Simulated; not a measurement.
# Rb3Cl6Sc, r2SCAN: a self-consistent calculation at fixed positions

Program: an electronic-structure code (development build), plane waves with its own PAW datasets. The cell is disordered. It was generated, and needn't be a real material.

## Input

Lengths are in Å, energies in eV and positions fractional. Keys for the starting density, mixing and convergence are left out.

```yaml
crystal:
  lattice:
    - [7.309577, 0.768437, 0.125743]
    - [1.691247, 7.889807, -0.399275]
    - [0.85314, 1.198095, 5.99014]
  atoms:
    - { symbol: Rb, position: [0.474148, 0.61729, 0.666942] }
    - { symbol: Rb, position: [0.946348, 0.193255, 0.499961] }
    - { symbol: Rb, position: [0.454473, 0.9811, 0.106469] }
    - { symbol: Cl, position: [0.658525, 0.543006, 0.145257] }
    - { symbol: Cl, position: [0.861976, 0.822052, 0.771411] }
    - { symbol: Cl, position: [0.375379, 0.204648, 0.6044] }
    - { symbol: Cl, position: [0.38333, 0.397601, 0.195826] }
    - { symbol: Cl, position: [0.95599, 0.614261, 0.469965] }
    - { symbol: Cl, position: [0.757832, 0.228301, 0.031315] }
    - { symbol: Sc, position: [0.068662, 0.419151, 0.923976] }
kpoints:
  mp_grid: { grid: [3, 3, 3], shift: [0.0, 0.0, 0.0] }
magnetization:
  spin_polarized: false
scf:
  occupations: { method: gaussian, width: 0.1841 }
  lower_state_search: "off"
hamiltonian:
  pseudopotentials: { kind: paw }
  xc: r2scan
basis:
  ecutwfc: 500
```

## Result

- Free energy: -18488.7152 eV per cell, -1848.8715 eV per atom (its zero depends on the PAW datasets)
- Energy extrapolated to zero smearing: -18488.6963 eV per cell
- Valence electrons: 80
- k-points at the start of the run: 14
- Spin: not polarised

Electrons near each atom are the smooth valence density's integral over a sphere (radii in Å: Rb 1.40, Cl 1.28, Sc 1.40). The spheres may overlap, only waves up to 11 Å⁻¹ are summed, and the values aren't ionic charges.

| Atom | Electrons |
|---|---|
| Rb 1 | 7.44 |
| Rb 2 | 7.45 |
| Rb 3 | 7.45 |
| Cl 4 | 6.24 |
| Cl 5 | 6.19 |
| Cl 6 | 6.18 |
| Cl 7 | 6.18 |
| Cl 8 | 6.16 |
| Cl 9 | 6.20 |
| Sc 10 | 8.97 |

Long-wave Fourier components of the smooth valence density, as its integral over the cell times exp(-iG·r), in electrons:

| h k l | d, Å | Re | Im |
|---|---|---|---|
| 0 1 0 | 7.623 | -14.4 | -10.4 |
| 1 0 0 | 6.931 | -0.93 | 4.95 |
| 1 1 0 | 6.073 | -9.33 | -0.81 |
| 0 0 1 | 6.026 | 4.73 | 2.75 |
| 0 1 1 | 5.043 | -7.43 | -2.13 |
| 1 0 1 | 4.872 | -4.60 | 11.3 |
| 1 1 1 | 4.822 | -6.72 | -3.60 |
| 1 -1 0 | 4.520 | 2.20 | 3.91 |
| 0 1 -1 | 4.464 | 3.03 | -4.41 |
| 1 0 -1 | 4.281 | -6.14 | -4.56 |
| 1 1 -1 | 3.884 | -0.10 | 2.30 |
| 1 2 0 | 3.839 | -1.43 | -1.56 |
| 0 2 0 | 3.811 | 0.17 | -4.20 |
| 1 -1 1 | 3.635 | -14.2 | 7.15 |

This state isn't known to be the ground state.
